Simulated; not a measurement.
# Al3AsO8H2, a composed functional: a self-consistent calculation at fixed positions

Program: an electronic-structure code (development build), plane waves with its own PAW datasets. The cell is a stack of two films. It was generated, and needn't be a real material.

## Input

Lengths are in Å, energies in eV and positions fractional. Keys for the starting density, mixing and convergence are left out.

```yaml
crystal:
  lattice:
    - [4.913225, 0.116119, 0.064852]
    - [0.004328, 4.416931, -0.016028]
    - [0.093424, -0.02223, 6.887177]
  atoms:
    - { symbol: Al, position: [0.951977, 0.147664, 0.392972] }
    - { symbol: As, position: [0.449373, 0.150712, 0.132071] }
    - { symbol: O, position: [0.579289, 0.744582, 0.132534] }
    - { symbol: O, position: [0.586781, 0.305248, 0.414425] }
    - { symbol: O, position: [0.039614, 0.307204, 0.129994] }
    - { symbol: O, position: [0.082456, 0.78382, 0.3827] }
    - { symbol: Al, position: [0.516837, 0.548724, 0.698623] }
    - { symbol: Al, position: [0.012134, 0.983494, 0.878514] }
    - { symbol: O, position: [0.85955, 0.748253, 0.696402] }
    - { symbol: O, position: [0.363739, 0.75666, 0.885006] }
    - { symbol: O, position: [0.168318, 0.242064, 0.684093] }
    - { symbol: O, position: [0.666182, 0.236466, 0.886827] }
    - { symbol: H, position: [0.020191, 0.452763, 0.704365] }
    - { symbol: H, position: [0.550313, 0.044852, 0.878208] }
kpoints:
  mp_grid: { grid: [4, 4, 3], shift: [0.0, 0.5, 0.0] }
magnetization:
  spin_polarized: false
scf:
  occupations: { method: fermi_dirac, width: 0.02 }
  lower_state_search: "off"
hamiltonian:
  pseudopotentials: { kind: paw }
  xc: { exchange: rpbe, correlation: pbe }
basis:
  ecutwfc: 420
```

## Result

- Free energy: -11065.1800 eV per cell, -790.3700 eV per atom (its zero depends on the PAW datasets)
- Energy extrapolated to zero smearing: -11065.1681 eV per cell
- Valence electrons: 74
- k-points at the start of the run: 24
- Spin: not polarised

Electrons near each atom are the smooth valence density's integral over a sphere (radii in Å: Al 1.40, As 1.40, O 0.95, H 0.66). The spheres may overlap, only waves up to 11 Å⁻¹ are summed, and the values aren't ionic charges.

| Atom | Electrons |
|---|---|
| Al 1 | 2.97 |
| As 2 | 14.15 |
| O 3 | 5.46 |
| O 4 | 5.59 |
| O 5 | 5.55 |
| O 6 | 5.55 |
| Al 7 | 2.92 |
| Al 8 | 2.95 |
| O 9 | 5.74 |
| O 10 | 5.77 |
| O 11 | 5.76 |
| O 12 | 5.89 |
| H 13 | 0.73 |
| H 14 | 0.98 |

Long-wave Fourier components of the smooth valence density, as its integral over the cell times exp(-iG·r), in electrons:

| h k l | d, Å | Re | Im |
|---|---|---|---|
| 0 0 1 | 6.885 | 11.6 | -3.58 |
| 1 0 0 | 4.912 | -9.81 | -1.88 |
| 0 1 0 | 4.415 | 5.89 | -9.77 |
| 1 0 1 | 4.050 | -15.5 | 6.54 |
| 1 0 -1 | 3.949 | -11.4 | -9.09 |
| 0 1 -1 | 3.730 | 11.1 | -1.61 |
| 0 1 1 | 3.704 | -1.08 | -7.97 |
| 0 0 2 | 3.443 | -5.77 | -6.72 |
| 1 1 0 | 3.325 | -6.23 | 4.22 |
| 1 -1 0 | 3.244 | -3.44 | -9.61 |
| 1 1 1 | 3.009 | -3.90 | -3.43 |
| 1 1 -1 | 2.979 | -8.13 | -8.67 |
| 1 -1 1 | 2.961 | -13.4 | 10.7 |
| 1 -1 -1 | 2.909 | -1.95 | 2.87 |

This state isn't known to be the ground state.
